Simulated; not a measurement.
# S4SnHgHf2, a composed functional: a self-consistent calculation at fixed positions

Program: an electronic-structure code (development build), plane waves with its own PAW datasets. The cell is a known structure type with other elements put in, at an estimated volume. It was generated, and needn't be a real material.

## Input

Lengths are in Å, energies in eV and positions fractional. Keys for the starting density, mixing and convergence are left out.

```yaml
crystal:
  lattice:
    - [0.0, 5.754837, 0.0]
    - [5.754837, 0.0, 0.0]
    - [2.877418, 2.877418, -5.528148]
  atoms:
    - { symbol: S, position: [0.4, 0.4, 0.7358] }
    - { symbol: S, position: [0.6, 0.1358, 0.2642] }
    - { symbol: S, position: [0.8642, 0.8642, 0.7358] }
    - { symbol: S, position: [0.1358, 0.6, 0.2642] }
    - { symbol: Sn, position: [0.5, 0.5, 0.0] }
    - { symbol: Hg, position: [0.0, 0.0, 0.0] }
    - { symbol: Hf, position: [0.75, 0.25, 0.5] }
    - { symbol: Hf, position: [0.25, 0.75, 0.5] }
kpoints:
  mp_grid: { grid: [4, 4, 3], shift: [0.5, 0.5, 0.5] }
magnetization:
  spin_polarized: false
scf:
  occupations: { method: fermi_dirac }
  lower_state_search: "off"
hamiltonian:
  pseudopotentials: { kind: paw }
  xc:
    exchange: { pbe: { weight: 1.0, kappa: 1.04, mu: 0.2502 } }
    correlation: pbe
basis:
  ecutwfc: 420
```

## Result

- Free energy: -55107.6528 eV per cell, -6888.4566 eV per atom (its zero depends on the PAW datasets)
- Energy extrapolated to zero smearing: -55107.5663 eV per cell
- Valence electrons: 110
- k-points at the start of the run: 16
- Spin: not polarised

Electrons near each atom are the smooth valence density's integral over a sphere (radii in Å: S 1.32, Sn 1.40, Hg 1.40, Hf 1.40). The spheres may overlap, only waves up to 11 Å⁻¹ are summed, and the values aren't ionic charges.

| Atom | Electrons |
|---|---|
| S 1 | 5.65 |
| S 2 | 5.65 |
| S 3 | 5.65 |
| S 4 | 5.65 |
| Sn 5 | 12.57 |
| Hg 6 | 18.69 |
| Hf 7 | 24.17 |
| Hf 8 | 24.17 |

Long-wave Fourier components of the smooth valence density, as its integral over the cell times exp(-iG·r), in electrons:

| h k l | d, Å | Re | Im |
|---|---|---|---|
| 0 0 1 | 5.528 | -18.3 | -0.01 |
| 0 1 0 | 5.105 | 4.22 | 0.00 |
| 0 1 1 | 5.105 | 4.22 | 0.00 |
| 1 0 0 | 5.105 | 4.22 | 0.00 |
| 1 0 1 | 5.105 | 4.22 | 0.00 |
| 1 1 1 | 4.069 | -15.1 | 0.00 |
| 1 -1 0 | 4.069 | -15.1 | 0.00 |
| 1 1 2 | 3.277 | 58.8 | -11.9 |
| 1 -1 1 | 3.277 | 58.8 | 11.9 |
| 1 1 0 | 3.277 | 58.8 | 11.9 |
| 1 -1 -1 | 3.277 | 58.8 | -11.9 |
| 0 1 2 | 3.104 | 5.59 | 0.00 |
| 0 1 -1 | 3.104 | 5.59 | 0.00 |
| 1 0 2 | 3.104 | 5.59 | 0.00 |

This state isn't known to be the ground state.
